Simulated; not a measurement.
# ErF4, PBE: a self-consistent calculation at fixed positions

Program: an electronic-structure code (development build), plane waves with its own PAW datasets. The system is an isolated atom, molecule or cluster in a periodic box.

## Input

Lengths are in Å, energies in eV and positions fractional. Keys for the starting density, mixing and convergence are left out.

```yaml
crystal:
  lattice:
    - [14.522381, 0.0, 0.0]
    - [0.0, 14.441907, 0.0]
    - [0.0, 0.0, 11.088702]
  atoms:
    - { symbol: Er, position: [0.50121078, 0.499830243, 0.499159831], spin: 3 }
    - { symbol: F, position: [0.334330233, 0.505218388, 0.464764739] }
    - { symbol: F, position: [0.497462299, 0.663806777, 0.562142524] }
    - { symbol: F, position: [0.665669767, 0.495773389, 0.535539877] }
    - { symbol: F, position: [0.503630519, 0.336193223, 0.437857476] }
kpoints:
  mp_grid: { grid: [1, 1, 1], shift: [0.0, 0.0, 0.0] }
magnetization:
  spin_polarized: true
scf:
  occupations: { method: cold, width: 0.0197 }
hamiltonian:
  pseudopotentials: { kind: paw }
  xc: pbe
basis:
  ecutwfc: 420
```

## Result

- Free energy: -15319.0510 eV per cell, -3063.8102 eV per atom (its zero depends on the PAW datasets)
- Energy extrapolated to zero smearing: -15319.0510 eV per cell
- Valence electrons: 50
- k-points at the start of the run: 1
- Spin: collinear
- Total spin moment of the cell: about 4.0 μB

Electrons near each atom are the smooth valence density's integral over a sphere (radii in Å: Er 1.40, F 0.96). The spheres may overlap, only waves up to 11 Å⁻¹ are summed, and the values aren't ionic charges. The spin moments are the program's own, from other spheres that don't overlap.

| Atom | Electrons | Spin moment, μB |
|---|---|---|
| Er 1 | 19.48 | 2.73 |
| F 2 | 6.51 | 0.32 |
| F 3 | 6.50 | 0.33 |
| F 4 | 6.52 | 0.29 |
| F 5 | 6.51 | 0.32 |

Long-wave Fourier components of the smooth valence density, as its integral over the cell times exp(-iG·r), in electrons:

| h k l | d, Å | Re | Im |
|---|---|---|---|
| 1 0 0 | 14.522 | -42.0 | 0.21 |
| 0 1 0 | 14.442 | -42.2 | 0.02 |
| 0 0 1 | 11.089 | -47.3 | -0.09 |
| 1 1 0 | 10.240 | 35.0 | -0.18 |
| 1 -1 0 | 10.240 | 33.8 | -0.18 |
| 1 0 1 | 8.813 | 37.1 | -0.10 |
| 1 0 -1 | 8.813 | 42.3 | -0.29 |
| 0 1 1 | 8.795 | 35.6 | 0.07 |
| 0 1 -1 | 8.795 | 44.8 | -0.11 |
| 1 1 1 | 7.523 | -26.2 | 0.06 |
| 1 1 -1 | 7.523 | -40.6 | 0.29 |
| 1 -1 1 | 7.523 | -34.2 | 0.11 |
| 1 -1 -1 | 7.523 | -30.4 | 0.24 |
| 2 0 0 | 7.261 | 26.2 | -0.39 |

This state isn't known to be the ground state.
